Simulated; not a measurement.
# ScC31, r2SCAN: a self-consistent calculation at fixed positions

Program: an electronic-structure code (development build), plane waves with its own PAW datasets. The cell is a crystal's, with a point defect. It was generated, and needn't be a real material.

## Input

Lengths are in Å, energies in eV and positions fractional. Keys for the starting density, mixing and convergence are left out.

```yaml
crystal:
  lattice:
    - [-3.56024757, 3.56024757, 3.56024757]
    - [3.56024757, -3.56024757, 3.56024757]
    - [3.56024757, 3.56024757, -3.56024757]
  atoms:
    - { symbol: Sc, position: [0.0, 0.0, 0.0] }
    - { symbol: C, position: [0.0, 0.25, 0.75] }
    - { symbol: C, position: [0.0, 0.5, 0.5] }
    - { symbol: C, position: [0.0, 0.75, 0.25] }
    - { symbol: C, position: [0.25, 0.0, 0.75] }
    - { symbol: C, position: [0.25, 0.25, 0.5] }
    - { symbol: C, position: [0.25, 0.5, 0.25] }
    - { symbol: C, position: [0.25, 0.75, 0.0] }
    - { symbol: C, position: [0.5, 0.0, 0.5] }
    - { symbol: C, position: [0.5, 0.25, 0.25] }
    - { symbol: C, position: [0.5, 0.5, 0.0] }
    - { symbol: C, position: [0.5, 0.75, 0.75] }
    - { symbol: C, position: [0.75, 0.0, 0.25] }
    - { symbol: C, position: [0.75, 0.25, 0.0] }
    - { symbol: C, position: [0.75, 0.5, 0.75] }
    - { symbol: C, position: [0.75, 0.75, 0.5] }
    - { symbol: C, position: [0.25, 0.25, 0.25], spin: 0.25 }
    - { symbol: C, position: [0.25, 0.5, 0.0] }
    - { symbol: C, position: [0.25, 0.75, 0.75] }
    - { symbol: C, position: [0.25, 0.0, 0.5] }
    - { symbol: C, position: [0.5, 0.25, 0.0] }
    - { symbol: C, position: [0.5, 0.5, 0.75] }
    - { symbol: C, position: [0.5, 0.75, 0.5] }
    - { symbol: C, position: [0.5, 0.0, 0.25] }
    - { symbol: C, position: [0.75, 0.25, 0.75] }
    - { symbol: C, position: [0.75, 0.5, 0.5] }
    - { symbol: C, position: [0.75, 0.75, 0.25] }
    - { symbol: C, position: [0.75, 0.0, 0.0], spin: 0.25 }
    - { symbol: C, position: [0.0, 0.25, 0.5] }
    - { symbol: C, position: [0.0, 0.5, 0.25] }
    - { symbol: C, position: [0.0, 0.75, 0.0], spin: 0.25 }
    - { symbol: C, position: [0.0, 0.0, 0.75], spin: 0.25 }
kpoints:
  mp_grid: { grid: [4, 4, 4], shift: [0.0, 0.0, 0.0] }
magnetization:
  spin_polarized: true
scf:
  occupations: { method: gaussian, width: 0.0797 }
hamiltonian:
  pseudopotentials: { kind: paw }
  xc: r2scan
basis:
  ecutwfc: 500
```

## Result

- Free energy: -9911.9530 eV per cell, -309.7485 eV per atom (its zero depends on the PAW datasets)
- Energy extrapolated to zero smearing: -9911.9515 eV per cell
- Valence electrons: 135
- k-points at the start of the run: 8
- Spin: collinear
- Total spin moment of the cell: about 1.0 μB

Electrons near each atom are the smooth valence density's integral over a sphere (radii in Å: Sc 1.40, C 1.06). The spheres may overlap, only waves up to 11 Å⁻¹ are summed, and the values aren't ionic charges. The spin moments are the program's own, from other spheres that don't overlap.

| Atom | Electrons | Spin moment, μB |
|---|---|---|
| Sc 1 | 14.76 | 0.07 |
| C 2 | 4.73 | 0.00 |
| C 3 | 4.73 | 0.01 |
| C 4 | 4.73 | 0.00 |
| C 5 | 4.73 | 0.00 |
| C 6 | 4.73 | 0.00 |
| C 7 | 4.73 | 0.00 |
| C 8 | 4.73 | 0.00 |
| C 9 | 4.73 | 0.01 |
| C 10 | 4.73 | 0.00 |
| C 11 | 4.73 | 0.01 |
| C 12 | 4.73 | 0.00 |
| C 13 | 4.73 | 0.00 |
| C 14 | 4.73 | 0.00 |
| C 15 | 4.73 | 0.00 |
| C 16 | 4.73 | 0.00 |
| C 17 | 5.20 | 0.10 |
| C 18 | 4.73 | 0.01 |
| C 19 | 4.73 | 0.01 |
| C 20 | 4.73 | 0.01 |
| C 21 | 4.73 | 0.01 |
| C 22 | 4.73 | 0.01 |
| C 23 | 4.73 | 0.01 |
| C 24 | 4.73 | 0.01 |
| C 25 | 4.73 | 0.01 |
| C 26 | 4.73 | 0.01 |
| C 27 | 4.73 | 0.01 |
| C 28 | 5.20 | 0.10 |
| C 29 | 4.73 | 0.01 |
| C 30 | 4.73 | 0.01 |
| C 31 | 5.20 | 0.10 |
| C 32 | 5.20 | 0.10 |

Long-wave Fourier components of the smooth valence density, as its integral over the cell times exp(-iG·r), in electrons:

| h k l | d, Å | Re | Im |
|---|---|---|---|
| 0 0 1 | 5.035 | 5.94 | 0.00 |
| 0 1 0 | 5.035 | 5.94 | 0.00 |
| 0 1 -1 | 5.035 | 5.94 | 0.00 |
| 1 0 0 | 5.035 | 5.94 | 0.00 |
| 1 0 -1 | 5.035 | 5.94 | 0.00 |
| 1 -1 0 | 5.035 | 5.94 | 0.00 |
| 1 1 -1 | 3.560 | 5.08 | 0.00 |
| 1 -1 1 | 3.560 | 5.08 | 0.00 |
| 1 -1 -1 | 3.560 | 5.08 | 0.00 |
| 0 1 1 | 2.907 | 4.48 | 0.11 |
| 0 1 -2 | 2.907 | 4.48 | 0.11 |
| 0 2 -1 | 2.907 | 4.48 | -0.11 |
| 1 0 1 | 2.907 | 4.48 | 0.11 |
| 1 0 -2 | 2.907 | 4.48 | 0.11 |

This state isn't known to be the ground state.
